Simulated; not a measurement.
# O2H2Na2, a composed functional: a self-consistent calculation at fixed positions

Program: an electronic-structure code (development build), plane waves with its own PAW datasets. The cell is strained, with displaced atoms. It was generated, and needn't be a real material.

## Input

Lengths are in Å, energies in eV and positions fractional. Keys for the starting density, mixing and convergence are left out.

```yaml
crystal:
  lattice:
    - [3.330542, 0.030573, 0.037425]
    - [0.031487, 3.223978, -0.078023]
    - [1.333939, -0.11782, 5.517577]
  atoms:
    - { symbol: O, position: [0.188678, 0.263703, 0.222702] }
    - { symbol: O, position: [0.83454, 0.751204, 0.757451] }
    - { symbol: H, position: [0.073736, 0.275529, 0.398974] }
    - { symbol: H, position: [0.922453, 0.762623, 0.609687] }
    - { symbol: Na, position: [0.329233, 0.250248, 0.827584] }
    - { symbol: Na, position: [0.683045, 0.732769, 0.188036] }
kpoints:
  mp_grid: { grid: [6, 6, 4], shift: [0.5, 0.5, 0.0] }
magnetization:
  spin_polarized: false
scf:
  occupations: { method: fermi_dirac }
  lower_state_search: "off"
hamiltonian:
  pseudopotentials: { kind: paw }
  xc: { exchange: r2scan, correlation: pbe }
total_charge: 2
basis:
  ecutwfc: 500
```

## Result

- Free energy: -4150.1920 eV per cell, -691.6987 eV per atom (its zero depends on the PAW datasets)
- Energy extrapolated to zero smearing: -4150.0748 eV per cell
- Valence electrons: 30
- k-points at the start of the run: 72
- Spin: not polarised

Electrons near each atom are the smooth valence density's integral over a sphere (radii in Å: O 0.95, H 0.66, Na 1.40). The spheres may overlap, only waves up to 11 Å⁻¹ are summed, and the values aren't ionic charges.

| Atom | Electrons |
|---|---|
| O 1 | 5.49 |
| O 2 | 5.64 |
| H 3 | 1.00 |
| H 4 | 1.51 |
| Na 5 | 8.34 |
| Na 6 | 8.31 |

Long-wave Fourier components of the smooth valence density, as its integral over the cell times exp(-iG·r), in electrons:

| h k l | d, Å | Re | Im |
|---|---|---|---|
| 0 0 1 | 5.497 | 6.86 | -0.20 |
| 1 0 0 | 3.227 | -1.18 | -0.02 |
| 0 1 0 | 3.221 | -1.16 | 0.02 |
| 1 0 1 | 3.142 | -0.09 | -0.63 |
| 0 1 -1 | 2.839 | -3.19 | -2.22 |
| 0 0 2 | 2.749 | -16.0 | -0.19 |
| 0 1 1 | 2.723 | 2.65 | -0.01 |
| 1 0 -1 | 2.525 | -5.61 | -1.13 |
| 1 0 2 | 2.406 | 7.59 | -1.91 |
| 1 1 0 | 2.315 | -17.1 | 0.70 |
| 1 1 1 | 2.251 | -13.0 | 0.48 |
| 1 -1 1 | 2.247 | 12.6 | -1.00 |
| 1 -1 0 | 2.246 | 16.9 | -1.13 |
| 0 1 -2 | 2.142 | -7.27 | -1.49 |

This state isn't known to be the ground state.
